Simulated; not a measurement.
# Cu2O4Ag2, r2SCAN: a self-consistent calculation at fixed positions

Program: an electronic-structure code (development build), plane waves with its own PAW datasets. The cell is a known structure type with other elements put in, at an estimated volume. It was generated, and needn't be a real material.

## Input

Lengths are in Å, energies in eV and positions fractional. Keys for the starting density, mixing and convergence are left out.

```yaml
crystal:
  lattice:
    - [1.51757197, 2.62851124, 0.0]
    - [-1.51757197, 2.62851124, 0.0]
    - [0.0, 0.0, 12.37927497]
  atoms:
    - { symbol: Cu, position: [0.0, 0.0, 0.0], spin: 1.0 }
    - { symbol: Cu, position: [0.0, 0.0, 0.5], spin: -1.0 }
    - { symbol: O, position: [0.3333, 0.3334, 0.0833] }
    - { symbol: O, position: [0.6666, 0.6667, 0.5833] }
    - { symbol: O, position: [0.3333, 0.3334, 0.4167] }
    - { symbol: O, position: [0.6667, 0.6667, 0.9167] }
    - { symbol: Ag, position: [0.3333, 0.3334, 0.25] }
    - { symbol: Ag, position: [0.6666, 0.6667, 0.75] }
kpoints:
  mp_grid: { grid: [7, 7, 2], shift: [0.0, 0.0, 0.5] }
magnetization:
  spin_polarized: true
scf:
  occupations: { method: fermi_dirac }
hamiltonian:
  pseudopotentials: { kind: paw }
  xc: r2scan
basis:
  ecutwfc: 500
```

## Result

- Free energy: -30738.2480 eV per cell, -3842.2810 eV per atom (its zero depends on the PAW datasets)
- Energy extrapolated to zero smearing: -30738.2308 eV per cell
- Valence electrons: 100
- k-points at the start of the run: 49
- Spin: collinear
- Total spin moment of the cell: about 0.0 μB

Electrons near each atom are the smooth valence density's integral over a sphere (radii in Å: Cu 1.40, O 0.95, Ag 1.40). The spheres may overlap, only waves up to 11 Å⁻¹ are summed, and the values aren't ionic charges. The spin moments are the program's own, from other spheres that don't overlap.

| Atom | Electrons | Spin moment, μB |
|---|---|---|
| Cu 1 | 18.88 | 0.95 |
| Cu 2 | 18.88 | -0.95 |
| O 3 | 5.64 | 0.44 |
| O 4 | 5.64 | -0.44 |
| O 5 | 5.64 | -0.44 |
| O 6 | 5.64 | 0.44 |
| Ag 7 | 18.15 | 0.00 |
| Ag 8 | 18.15 | 0.00 |

Long-wave Fourier components of the smooth valence density, as the integral over the cell of the density times exp(-iG·r), in electrons:

| h k l | d, Å | Re | Im |
|---|---|---|---|
| 0 0 2 | 6.190 | 12.3 | 0.00 |
| 0 0 4 | 3.095 | 45.9 | 0.00 |
| 0 1 0 | 2.628 | 7.57 | 0.01 |
| 1 0 0 | 2.628 | 7.57 | 0.00 |
| 1 1 0 | 2.628 | 7.58 | 0.00 |
| 0 1 1 | 2.571 | -26.1 | 0.01 |
| 0 1 -1 | 2.571 | 26.1 | -0.01 |
| 1 0 1 | 2.571 | -26.1 | -0.01 |
| 1 0 -1 | 2.571 | 26.1 | 0.01 |
| 1 1 1 | 2.571 | 26.1 | 0.00 |
| 1 1 -1 | 2.571 | -26.1 | 0.00 |
| 0 1 2 | 2.419 | 32.5 | 0.00 |
| 0 1 -2 | 2.419 | 32.5 | 0.00 |
| 1 0 2 | 2.419 | 32.5 | 0.00 |

This state isn't known to be the ground state.
